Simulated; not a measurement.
# As2O4ISm, a composed functional: a self-consistent calculation at fixed positions

Program: an electronic-structure code (development build), plane waves with its own PAW datasets. The cell is a known structure type with other elements put in, then strained and with its atoms displaced. It was generated, and needn't be a real material.

## Input

Lengths are in Å, energies in eV and positions fractional. Keys for the starting density, mixing and convergence are left out.

```yaml
crystal:
  lattice:
    - [3.717693, -0.061051, -0.022711]
    - [-0.061051, 3.866845, 0.009922]
    - [-0.055338, 0.024175, 9.195143]
  atoms:
    - { symbol: As, position: [0.531856, 0.542378, 0.760328] }
    - { symbol: As, position: [0.479458, 0.516222, 0.267488] }
    - { symbol: O, position: [0.485989, 0.002383, 0.853501] }
    - { symbol: O, position: [0.955834, 0.425249, 0.849339] }
    - { symbol: O, position: [0.499526, 0.006934, 0.170621] }
    - { symbol: O, position: [0.050066, 0.521897, 0.160229] }
    - { symbol: I, position: [0.943351, 0.042785, 0.503108] }
    - { symbol: Sm, position: [0.942246, 0.029081, 0.990676] }
kpoints:
  mp_grid: { grid: [5, 5, 2], shift: [0.0, 0.5, 0.5] }
magnetization:
  spin_polarized: false
scf:
  occupations: { method: fermi_dirac }
  lower_state_search: "off"
hamiltonian:
  pseudopotentials: { kind: paw }
  xc: { exchange: { rpbe: 0.65, b88: 0.35 }, correlation: lyp }
basis:
  ecutwfc: 420
```

## Result

- Free energy: -27778.7491 eV per cell, -3472.3436 eV per atom (its zero depends on the PAW datasets)
- Energy extrapolated to zero smearing: -27778.4869 eV per cell
- Valence electrons: 87
- k-points at the start of the run: 25
- Spin: not polarised

Electrons near each atom are the smooth valence density's integral over a sphere (radii in Å: As 1.40, O 0.95, I 1.40, Sm 1.40). The spheres may overlap, only waves up to 11 Å⁻¹ are summed, and the values aren't ionic charges.

| Atom | Electrons |
|---|---|
| As 1 | 14.13 |
| As 2 | 13.96 |
| O 3 | 5.75 |
| O 4 | 5.82 |
| O 5 | 5.64 |
| O 6 | 5.68 |
| I 7 | 15.10 |
| Sm 8 | 14.05 |

Long-wave Fourier components of the smooth valence density, as its integral over the cell times exp(-iG·r), in electrons:

| h k l | d, Å | Re | Im |
|---|---|---|---|
| 0 0 1 | 9.195 | 10.9 | 0.49 |
| 0 0 2 | 4.597 | -7.12 | 5.87 |
| 0 1 0 | 3.865 | 0.82 | -2.97 |
| 1 0 0 | 3.716 | -1.40 | 7.96 |
| 0 1 1 | 3.570 | 0.22 | 1.43 |
| 0 1 -1 | 3.557 | -1.14 | -0.98 |
| 1 0 -1 | 3.460 | 4.84 | -1.60 |
| 1 0 1 | 3.431 | -6.58 | 0.58 |
| 0 0 3 | 3.065 | -17.9 | 4.64 |
| 0 1 2 | 2.966 | 38.4 | -9.18 |
| 0 1 -2 | 2.951 | 34.5 | -5.17 |
| 1 0 -2 | 2.907 | 38.5 | 9.13 |
| 1 0 2 | 2.873 | 33.7 | 2.86 |
| 1 -1 0 | 2.723 | 15.8 | 13.2 |

A later search on this cell and these settings reached a state 1.1 meV per atom lower, so the state above isn't the ground state.
